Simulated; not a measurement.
# Si4As8, r2SCAN: a self-consistent calculation at fixed positions

Program: an electronic-structure code (development build), plane waves with its own PAW datasets. The cell is a known structure type with other elements put in, then strained and with its atoms displaced. It was generated, and needn't be a real material.

## Input

Lengths are in Å, energies in eV and positions fractional. Keys for the starting density, mixing and convergence are left out.

```yaml
crystal:
  lattice:
    - [6.044637, 0.114724, 0.027206]
    - [0.114724, 6.151499, -0.152183]
    - [0.027206, -0.152183, 5.795513]
  atoms:
    - { symbol: Si, position: [0.990182, 0.99406, 0.996138] }
    - { symbol: Si, position: [0.489806, 0.992838, 0.493975] }
    - { symbol: Si, position: [0.485485, 0.5222, 0.01005] }
    - { symbol: Si, position: [0.03193, 0.499846, 0.492157] }
    - { symbol: As, position: [0.409316, 0.402475, 0.363103] }
    - { symbol: As, position: [0.147109, 0.609972, 0.863474] }
    - { symbol: As, position: [0.882694, 0.124135, 0.60455] }
    - { symbol: As, position: [0.61123, 0.872853, 0.112985] }
    - { symbol: As, position: [0.637709, 0.622914, 0.591918] }
    - { symbol: As, position: [0.862641, 0.377476, 0.101744] }
    - { symbol: As, position: [0.124555, 0.871076, 0.37144] }
    - { symbol: As, position: [0.403894, 0.113694, 0.892497] }
kpoints:
  mp_grid: { grid: [3, 3, 3], shift: [0.5, 0.5, 0.5] }
magnetization:
  spin_polarized: false
scf:
  occupations: { method: fermi_dirac }
  lower_state_search: "off"
hamiltonian:
  pseudopotentials: { kind: paw }
  xc: r2scan
basis:
  ecutwfc: 500
```

## Result

- Free energy: -41470.9907 eV per cell, -3455.9159 eV per atom (its zero depends on the PAW datasets)
- Energy extrapolated to zero smearing: -41470.9577 eV per cell
- Valence electrons: 136
- k-points at the start of the run: 14
- Spin: not polarised

Electrons near each atom are the smooth valence density's integral over a sphere (radii in Å: Si 1.40, As 1.40). The spheres may overlap, only waves up to 11 Å⁻¹ are summed, and the values aren't ionic charges.

| Atom | Electrons |
|---|---|
| Si 1 | 3.35 |
| Si 2 | 3.47 |
| Si 3 | 3.76 |
| Si 4 | 3.51 |
| As 5 | 14.43 |
| As 6 | 14.30 |
| As 7 | 14.16 |
| As 8 | 14.41 |
| As 9 | 14.25 |
| As 10 | 14.13 |
| As 11 | 14.29 |
| As 12 | 14.24 |

Long-wave Fourier components of the smooth valence density, as the integral over the cell of the density times exp(-iG·r), in electrons:

| h k l | d, Å | Re | Im |
|---|---|---|---|
| 0 1 0 | 6.142 | -2.24 | 2.59 |
| 1 0 0 | 6.041 | -5.07 | 2.17 |
| 0 0 1 | 5.790 | 0.28 | -2.85 |
| 1 1 0 | 4.391 | 5.26 | -0.64 |
| 0 1 -1 | 4.325 | 0.18 | -3.48 |
| 1 -1 0 | 4.228 | -3.17 | 1.24 |
| 1 0 1 | 4.202 | -2.47 | 1.53 |
| 1 0 -1 | 4.158 | -4.42 | -5.36 |
| 0 1 1 | 4.109 | 2.97 | -2.32 |
| 1 1 -1 | 3.549 | -26.4 | 5.63 |
| 1 -1 1 | 3.486 | -32.3 | -3.50 |
| 1 1 1 | 3.451 | -30.4 | -3.28 |
| 1 -1 -1 | 3.347 | -25.8 | 5.34 |
| 0 2 0 | 3.071 | 11.2 | -0.45 |

This state isn't known to be the ground state.
